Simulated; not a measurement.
# O10Sr2CsTa3, PBE: a self-consistent calculation at fixed positions

Program: an electronic-structure code (development build), plane waves with its own PAW datasets. The cell is strained, with displaced atoms. It was generated, and needn't be a real material.

## Input

Lengths are in Å, energies in eV and positions fractional. Keys for the starting density, mixing and convergence are left out.

```yaml
crystal:
  lattice:
    - [3.85716053, 0.00250017, 0.00086616]
    - [0.00250017, 3.84857113, -0.00517217]
    - [0.00345128, -0.02060896, 15.36380292]
  atoms:
    - { symbol: O, position: [0.00183991, 0.49172549, 0.25721432] }
    - { symbol: O, position: [0.49724909, 0.00796322, 0.25791162] }
    - { symbol: O, position: [0.00427333, 0.4948295, 0.74421391] }
    - { symbol: O, position: [0.49926245, 0.00131094, 0.74302436] }
    - { symbol: Sr, position: [0.50409129, 0.49763736, 0.14461549] }
    - { symbol: Sr, position: [0.49978872, 0.49143557, 0.85511647] }
    - { symbol: O, position: [0.99403322, 0.99563804, 0.39572336] }
    - { symbol: O, position: [0.99689138, 0.00265457, 0.60466526] }
    - { symbol: Cs, position: [0.50158074, 0.50131627, 0.50091412] }
    - { symbol: Ta, position: [0.01228669, 0.99602977, 0.28467436] }
    - { symbol: Ta, position: [0.99997049, 0.99796514, 0.71808089] }
    - { symbol: O, position: [0.99611397, 0.99188338, 0.12777864] }
    - { symbol: O, position: [0.99662945, 0.00242122, 0.87367703] }
    - { symbol: O, position: [0.9948856, 0.50787189, 0.00056463] }
    - { symbol: O, position: [0.49873083, 0.00402172, 0.00052811] }
    - { symbol: Ta, position: [0.00042765, 0.0085979, 0.99800945] }
kpoints:
  mp_grid: { grid: [5, 5, 2], shift: [0.0, 0.0, 0.0] }
magnetization:
  spin_polarized: false
scf:
  occupations: { method: fermi_dirac }
  lower_state_search: "off"
hamiltonian:
  pseudopotentials: { kind: paw }
  xc: pbe
basis:
  ecutwfc: 420
```

## Result

- Free energy: -48251.4491 eV per cell, -3015.7156 eV per atom (its zero depends on the PAW datasets)
- Energy extrapolated to zero smearing: -48251.4491 eV per cell
- Valence electrons: 128
- k-points at the start of the run: 26
- Spin: not polarised

Electrons near each atom are the smooth valence density's integral over a sphere (radii in Å: O 0.95, Sr 1.40, Cs 1.40, Ta 1.40). The spheres may overlap, only waves up to 11 Å⁻¹ are summed, and the values aren't ionic charges.

| Atom | Electrons |
|---|---|
| O 1 | 5.84 |
| O 2 | 5.84 |
| O 3 | 5.85 |
| O 4 | 5.84 |
| Sr 5 | 8.09 |
| Sr 6 | 8.10 |
| O 7 | 5.83 |
| O 8 | 5.78 |
| Cs 9 | 6.70 |
| Ta 10 | 12.48 |
| Ta 11 | 12.37 |
| O 12 | 5.73 |
| O 13 | 5.78 |
| O 14 | 5.88 |
| O 15 | 5.87 |
| Ta 16 | 12.42 |

Long-wave Fourier components of the smooth valence density, as the integral over the cell of the density times exp(-iG·r), in electrons:

| h k l | d, Å | Re | Im |
|---|---|---|---|
| 0 0 1 | 15.364 | 20.3 | 0.17 |
| 0 0 2 | 7.682 | -15.1 | 0.61 |
| 0 0 3 | 5.121 | 12.0 | 0.09 |
| 1 0 0 | 3.857 | 28.6 | -0.12 |
| 0 1 0 | 3.849 | 28.6 | -0.89 |
| 0 0 4 | 3.841 | 24.1 | -0.32 |
| 1 0 1 | 3.741 | 0.51 | 0.30 |
| 1 0 -1 | 3.741 | 1.31 | 0.14 |
| 0 1 -1 | 3.736 | 0.42 | -0.62 |
| 0 1 1 | 3.731 | 1.12 | -0.46 |
| 1 0 2 | 3.448 | -4.69 | 1.47 |
| 1 0 -2 | 3.446 | -5.31 | 0.51 |
| 0 1 -2 | 3.445 | -5.32 | -0.15 |
| 0 1 2 | 3.437 | -4.65 | 0.74 |

This state isn't known to be the ground state.
